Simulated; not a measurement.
# Rb2Cu2Se8, PBE with spin-orbit coupling: a self-consistent calculation at fixed positions

Program: an electronic-structure code (development build), plane waves with its own PAW datasets. The cell is a known structure type with other elements put in, at an estimated volume. It was generated, and needn't be a real material.

## Input

Lengths are in Å, energies in eV and positions fractional. Keys for the starting density, mixing and convergence are left out.

```yaml
crystal:
  lattice:
    - [5.656959, 0.0, 0.0]
    - [-2.621432, 7.068831, 0.0]
    - [-1.154125, -3.076402, 8.949818]
  atoms:
    - { symbol: Rb, position: [0.37517, 0.64348, 0.25853] }
    - { symbol: Rb, position: [0.62483, 0.35652, 0.74147] }
    - { symbol: Cu, position: [0.2537, 0.0084, 0.0099] }
    - { symbol: Cu, position: [0.7463, 0.9916, 0.9901] }
    - { symbol: Se, position: [0.0118, 0.0825, 0.8176] }
    - { symbol: Se, position: [0.9882, 0.9175, 0.1824] }
    - { symbol: Se, position: [0.6742, 0.2811, 0.1364] }
    - { symbol: Se, position: [0.3258, 0.7189, 0.8636] }
    - { symbol: Se, position: [0.0858, 0.186, 0.3682] }
    - { symbol: Se, position: [0.9142, 0.814, 0.6318] }
    - { symbol: Se, position: [0.7403, 0.2422, 0.3517] }
    - { symbol: Se, position: [0.2597, 0.7578, 0.6483] }
kpoints:
  mp_grid: { grid: [4, 3, 2], shift: [0.0, 0.0, 0.5] }
magnetization:
  noncollinear: true
  spin_orbit: true
scf:
  occupations: { method: fermi_dirac, width: 0.0121 }
hamiltonian:
  pseudopotentials: { kind: paw_fr }
  xc: pbe
basis:
  ecutwfc: 420
```

## Result

- Free energy: -63542.7469 eV per cell, -5295.2289 eV per atom (its zero depends on the PAW datasets)
- Energy extrapolated to zero smearing: -63542.7469 eV per cell
- Valence electrons: 184
- k-points at the start of the run: 12
- Spin: spinor wavefunctions, with every site's spin moment under 0.01 μB

Electrons near each atom are the smooth valence density's integral over a sphere (radii in Å: Rb 1.40, Cu 1.40, Se 1.40). The spheres may overlap, only waves up to 11 Å⁻¹ are summed, and the values aren't ionic charges.

| Atom | Electrons |
|---|---|
| Rb 1 | 7.46 |
| Rb 2 | 7.46 |
| Cu 3 | 18.63 |
| Cu 4 | 18.63 |
| Se 5 | 15.29 |
| Se 6 | 15.29 |
| Se 7 | 15.30 |
| Se 8 | 15.30 |
| Se 9 | 15.46 |
| Se 10 | 15.46 |
| Se 11 | 15.47 |
| Se 12 | 15.47 |

Long-wave Fourier components of the smooth valence density, as its integral over the cell times exp(-iG·r), in electrons:

| h k l | d, Å | Re | Im |
|---|---|---|---|
| 0 0 1 | 8.950 | 29.6 | 0.00 |
| 0 1 0 | 6.685 | 59.2 | 0.00 |
| 0 1 -1 | 6.456 | 74.3 | 0.00 |
| 1 -1 0 | 5.197 | -2.40 | 0.00 |
| 1 0 0 | 5.157 | 26.9 | 0.00 |
| 1 0 -1 | 5.003 | -32.8 | 0.00 |
| 0 1 1 | 4.676 | -5.29 | 0.00 |
| 1 -1 1 | 4.528 | -3.22 | 0.00 |
| 0 0 2 | 4.475 | -10.1 | 0.00 |
| 1 -1 -1 | 4.461 | 0.53 | 0.00 |
| 0 1 -2 | 4.446 | -7.37 | 0.00 |
| 1 0 1 | 4.075 | 8.27 | 0.00 |
| 1 0 -2 | 3.855 | -18.4 | 0.00 |
| 1 1 -1 | 3.666 | 9.72 | 0.00 |

This state isn't known to be the ground state.
